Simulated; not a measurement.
# Ga2Ge2Li2, r2SCAN: a self-consistent calculation at fixed positions

Program: an electronic-structure code (development build), plane waves with its own PAW datasets. The cell is strained, with displaced atoms. It was generated, and needn't be a real material.

## Input

Lengths are in Å, energies in eV and positions fractional. Keys for the starting density, mixing and convergence are left out.

```yaml
crystal:
  lattice:
    - [3.976662, 0.024855, 0.033355]
    - [-1.966807, 3.599142, -0.071493]
    - [0.05419, -0.102835, 6.63583]
  atoms:
    - { symbol: Ga, position: [0.296125, 0.622306, 0.055431] }
    - { symbol: Ga, position: [0.617524, 0.290837, 0.514286] }
    - { symbol: Ge, position: [0.263696, 0.614392, 0.475227] }
    - { symbol: Ge, position: [0.651703, 0.388088, 0.929353] }
    - { symbol: Li, position: [0.049911, 0.050938, 0.268884] }
    - { symbol: Li, position: [0.96796, 0.989883, 0.702388] }
kpoints:
  mp_grid: { grid: [5, 5, 3], shift: [0.0, 0.5, 0.5] }
magnetization:
  spin_polarized: false
scf:
  occupations: { method: fermi_dirac }
  lower_state_search: "off"
hamiltonian:
  pseudopotentials: { kind: paw }
  xc: r2scan
basis:
  ecutwfc: 500
```

## Result

- Free energy: -16596.8847 eV per cell, -2766.1474 eV per atom (its zero depends on the PAW datasets)
- Energy extrapolated to zero smearing: -16596.8683 eV per cell
- Valence electrons: 60
- k-points at the start of the run: 38
- Spin: not polarised

Electrons near each atom are the smooth valence density's integral over a sphere (radii in Å: Ga 1.40, Ge 1.40, Li 1.40). The spheres may overlap, only waves up to 11 Å⁻¹ are summed, and the values aren't ionic charges.

| Atom | Electrons |
|---|---|
| Ga 1 | 12.28 |
| Ga 2 | 12.42 |
| Ge 3 | 13.31 |
| Ge 4 | 13.20 |
| Li 5 | 2.89 |
| Li 6 | 2.80 |

Long-wave Fourier components of the smooth valence density, as the integral over the cell of the density times exp(-iG·r), in electrons:

| h k l | d, Å | Re | Im |
|---|---|---|---|
| 0 0 1 | 6.633 | -2.72 | 0.44 |
| 0 1 0 | 3.610 | -22.0 | -3.14 |
| 1 0 0 | 3.502 | -13.3 | -4.98 |
| 1 -1 0 | 3.465 | -12.2 | -1.72 |
| 0 0 2 | 3.316 | 29.5 | 2.60 |
| 0 1 -1 | 3.213 | -10.4 | 2.82 |
| 0 1 1 | 3.131 | 1.96 | 2.84 |
| 1 -1 1 | 3.109 | 13.4 | 0.54 |
| 1 0 -1 | 3.097 | 8.82 | 4.56 |
| 1 0 1 | 3.096 | -10.3 | 0.40 |
| 1 -1 -1 | 3.034 | -4.25 | -2.48 |
| 0 1 -2 | 2.481 | -24.6 | 2.43 |
| 1 -1 2 | 2.432 | -6.75 | -0.12 |
| 1 0 -2 | 2.408 | -7.72 | -1.99 |

This state isn't known to be the ground state.
